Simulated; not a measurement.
# Ga2N2, r2SCAN: a self-consistent calculation at fixed positions

Program: an electronic-structure code (development build), plane waves with its own PAW datasets. The cell matches entry 7234259 of the Crystallography Open Database, at 1.005 times its volume per atom.

## Input

Lengths are in Å, energies in eV and positions fractional. Keys for the starting density, mixing and convergence are left out.

```yaml
crystal:
  lattice:
    - [3.20252593, 0.0, 0.0]
    - [-1.60126297, 2.7734724, 0.0]
    - [0.0, 0.0, 5.21567388]
  atoms:
    - { symbol: Ga, position: [0.6667, 0.3333, 0.5912] }
    - { symbol: Ga, position: [0.3334, 0.6667, 0.0912] }
    - { symbol: "N", position: [0.6667, 0.3333, 0.9688] }
    - { symbol: "N", position: [0.3334, 0.6667, 0.4688] }
kpoints:
  mp_grid: { grid: [6, 6, 4], shift: [0.0, 0.0, 0.0] }
magnetization:
  spin_polarized: false
scf:
  occupations: { method: fermi_dirac }
  lower_state_search: "off"
hamiltonian:
  pseudopotentials: { kind: paw }
  xc: r2scan
basis:
  ecutwfc: 500
```

## Result

- Free energy: -8352.7614 eV per cell, -2088.1903 eV per atom (its zero depends on the PAW datasets)
- Energy extrapolated to zero smearing: -8352.7614 eV per cell
- Valence electrons: 36
- k-points at the start of the run: 39
- Spin: not polarised

Electrons near each atom are the smooth valence density's integral over a sphere (radii in Å: Ga 1.40, N 1.02). The spheres may overlap, only waves up to 11 Å⁻¹ are summed, and the values aren't ionic charges.

| Atom | Electrons |
|---|---|
| Ga 1 | 12.90 |
| Ga 2 | 12.90 |
| N 3 | 5.02 |
| N 4 | 5.02 |

Long-wave Fourier components of the smooth valence density, as its integral over the cell times exp(-iG·r), in electrons:

| h k l | d, Å | Re | Im |
|---|---|---|---|
| 0 1 0 | 2.773 | -12.0 | 0.00 |
| 1 0 0 | 2.773 | -12.0 | 0.00 |
| 1 -1 0 | 2.773 | -12.0 | 0.00 |
| 0 0 2 | 2.608 | 12.6 | -12.9 |
| 0 1 1 | 2.449 | 8.53 | 6.84 |
| 0 1 -1 | 2.449 | -8.53 | 6.84 |
| 1 0 1 | 2.449 | -8.53 | -6.83 |
| 1 0 -1 | 2.449 | 8.53 | -6.84 |
| 1 -1 1 | 2.449 | 8.53 | 6.83 |
| 1 -1 -1 | 2.449 | -8.53 | 6.84 |
| 0 1 2 | 1.900 | -4.48 | 5.45 |
| 0 1 -2 | 1.900 | -4.48 | -5.45 |
| 1 0 2 | 1.900 | -4.48 | 5.45 |
| 1 0 -2 | 1.900 | -4.49 | -5.45 |

This state isn't known to be the ground state.
